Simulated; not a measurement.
# Co2Dy2Si4Sm3Cd3, r2SCAN: a self-consistent calculation at fixed positions

Program: an electronic-structure code (development build), plane waves with its own PAW datasets. The cell is a stack of two films. It was generated, and needn't be a real material.

## Input

Lengths are in Å, energies in eV and positions fractional. Keys for the starting density, mixing and convergence are left out.

```yaml
crystal:
  lattice:
    - [3.982016, 0.062565, 0.005509]
    - [-0.062195, -3.852983, -0.046457]
    - [0.028586, 0.242499, 20.746956]
  atoms:
    - { symbol: Co, position: [0.784703, 0.229139, 0.037416] }
    - { symbol: Co, position: [0.831974, 0.769951, 0.320559] }
    - { symbol: Dy, position: [0.322916, 0.753322, 0.092283] }
    - { symbol: Dy, position: [0.304613, 0.189842, 0.255101] }
    - { symbol: Si, position: [0.820856, 0.803602, 0.195671] }
    - { symbol: Si, position: [0.848228, 0.272219, 0.14529] }
    - { symbol: Si, position: [0.814638, 0.316714, 0.378902] }
    - { symbol: Si, position: [0.349288, 0.794387, 0.375188] }
    - { symbol: Sm, position: [0.257972, 0.752182, 0.567971] }
    - { symbol: Sm, position: [0.182662, 0.719879, 0.749098] }
    - { symbol: Sm, position: [0.293194, 0.775232, 0.926081] }
    - { symbol: Cd, position: [0.805816, 0.250831, 0.483229] }
    - { symbol: Cd, position: [0.752863, 0.287389, 0.649562] }
    - { symbol: Cd, position: [0.722734, 0.289797, 0.844971] }
kpoints:
  mp_grid: { grid: [5, 5, 1], shift: [0.0, 0.5, 0.5] }
magnetization:
  spin_polarized: false
scf:
  occupations: { method: fermi_dirac }
hamiltonian:
  pseudopotentials: { kind: paw }
  xc: r2scan
basis:
  ecutwfc: 500
```

## Result

- Free energy: -83611.2277 eV per cell, -5972.2306 eV per atom (its zero depends on the PAW datasets)
- Energy extrapolated to zero smearing: -83610.6585 eV per cell
- Valence electrons: 198
- k-points at the start of the run: 13
- Spin: not polarised

Electrons near each atom are the smooth valence density's integral over a sphere (radii in Å: Co 1.39, Dy 1.40, Si 1.40, Sm 1.40, Cd 1.40). The spheres may overlap, only waves up to 11 Å⁻¹ are summed, and the values aren't ionic charges.

| Atom | Electrons |
|---|---|
| Co 1 | 16.46 |
| Co 2 | 17.22 |
| Dy 3 | 17.92 |
| Dy 4 | 17.94 |
| Si 5 | 3.89 |
| Si 6 | 3.94 |
| Si 7 | 3.81 |
| Si 8 | 3.36 |
| Sm 9 | 13.69 |
| Sm 10 | 13.65 |
| Sm 11 | 13.64 |
| Cd 12 | 19.01 |
| Cd 13 | 18.81 |
| Cd 14 | 18.84 |

Long-wave Fourier components of the smooth valence density, as its integral over the cell times exp(-iG·r), in electrons:

| h k l | d, Å | Re | Im |
|---|---|---|---|
| 0 0 1 | 20.742 | 2.59 | -2.37 |
| 0 0 2 | 10.371 | -0.95 | -5.38 |
| 0 0 3 | 6.914 | 5.85 | 6.56 |
| 0 0 4 | 5.186 | 0.26 | -32.4 |
| 0 0 5 | 4.149 | -31.4 | -29.6 |
| 1 0 0 | 3.981 | 4.15 | 17.5 |
| 1 0 1 | 3.911 | -22.2 | -15.2 |
| 1 0 -1 | 3.908 | -4.39 | -16.2 |
| 0 1 0 | 3.851 | 1.79 | -13.1 |
| 0 1 -1 | 3.802 | -4.89 | 23.1 |
| 0 1 1 | 3.770 | 10.5 | -7.15 |
| 1 0 2 | 3.719 | -14.8 | 16.0 |
| 1 0 -2 | 3.713 | 14.0 | 7.64 |
| 0 1 -2 | 3.638 | 1.42 | -6.37 |

This state isn't known to be the ground state.
